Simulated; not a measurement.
# Os4As8, r2SCAN: a self-consistent calculation at fixed positions

Program: an electronic-structure code (development build), plane waves with its own PAW datasets. The cell is a known structure type with other elements put in, at an estimated volume. It was generated, and needn't be a real material.

## Input

Lengths are in Å, energies in eV and positions fractional. Keys for the starting density, mixing and convergence are left out.

```yaml
crystal:
  lattice:
    - [5.99319692, 0.0, 0.0]
    - [0.0, 6.00982579, 0.0]
    - [-2.40114905, 0.0, 5.60312311]
  atoms:
    - { symbol: Os, position: [0.282, 0.0, 0.293] }
    - { symbol: Os, position: [0.718, 0.5, 0.207] }
    - { symbol: Os, position: [0.718, 0.0, 0.707] }
    - { symbol: Os, position: [0.282, 0.5, 0.793] }
    - { symbol: As, position: [0.338, 0.366, 0.182] }
    - { symbol: As, position: [0.662, 0.866, 0.318] }
    - { symbol: As, position: [0.662, 0.634, 0.818] }
    - { symbol: As, position: [0.338, 0.134, 0.682] }
    - { symbol: As, position: [0.151, 0.625, 0.37] }
    - { symbol: As, position: [0.849, 0.125, 0.13] }
    - { symbol: As, position: [0.849, 0.375, 0.63] }
    - { symbol: As, position: [0.151, 0.875, 0.87] }
kpoints:
  mp_grid: { grid: [3, 3, 3], shift: [0.0, 0.5, 0.0] }
magnetization:
  spin_polarized: false
scf:
  occupations: { method: gaussian, width: 0.034 }
  lower_state_search: "off"
hamiltonian:
  pseudopotentials: { kind: paw }
  xc: r2scan
basis:
  ecutwfc: 500
```

## Result

- Free energy: -84507.9820 eV per cell, -7042.3318 eV per atom (its zero depends on the PAW datasets)
- Energy extrapolated to zero smearing: -84507.9802 eV per cell
- Valence electrons: 184
- k-points at the start of the run: 10
- Spin: not polarised

Electrons near each atom are the smooth valence density's integral over a sphere (radii in Å: Os 1.40, As 1.40). The spheres may overlap, only waves up to 11 Å⁻¹ are summed, and the values aren't ionic charges.

| Atom | Electrons |
|---|---|
| Os 1 | 15.30 |
| Os 2 | 15.30 |
| Os 3 | 15.30 |
| Os 4 | 15.30 |
| As 5 | 14.63 |
| As 6 | 14.63 |
| As 7 | 14.63 |
| As 8 | 14.63 |
| As 9 | 14.36 |
| As 10 | 14.36 |
| As 11 | 14.36 |
| As 12 | 14.36 |

Long-wave Fourier components of the smooth valence density, as the integral over the cell of the density times exp(-iG·r), in electrons:

| h k l | d, Å | Re | Im |
|---|---|---|---|
| 1 0 0 | 5.509 | -7.70 | 0.00 |
| 0 1 1 | 4.098 | -2.66 | 0.00 |
| 0 1 -1 | 4.098 | -2.66 | 0.00 |
| 1 1 0 | 4.061 | -2.84 | 0.00 |
| 1 -1 0 | 4.061 | 2.84 | 0.00 |
| 1 1 -1 | 3.864 | 21.5 | 0.00 |
| 1 -1 -1 | 3.864 | 21.5 | 0.00 |
| 1 0 -2 | 3.025 | -6.58 | 0.00 |
| 0 2 0 | 3.005 | 31.9 | 0.00 |
| 1 1 1 | 2.911 | 22.0 | 0.00 |
| 1 -1 1 | 2.911 | 22.0 | 0.00 |
| 0 0 2 | 2.802 | -56.8 | 0.00 |
| 2 0 0 | 2.754 | -59.8 | 0.00 |
| 1 1 -2 | 2.702 | 18.5 | 0.00 |

This state isn't known to be the ground state.
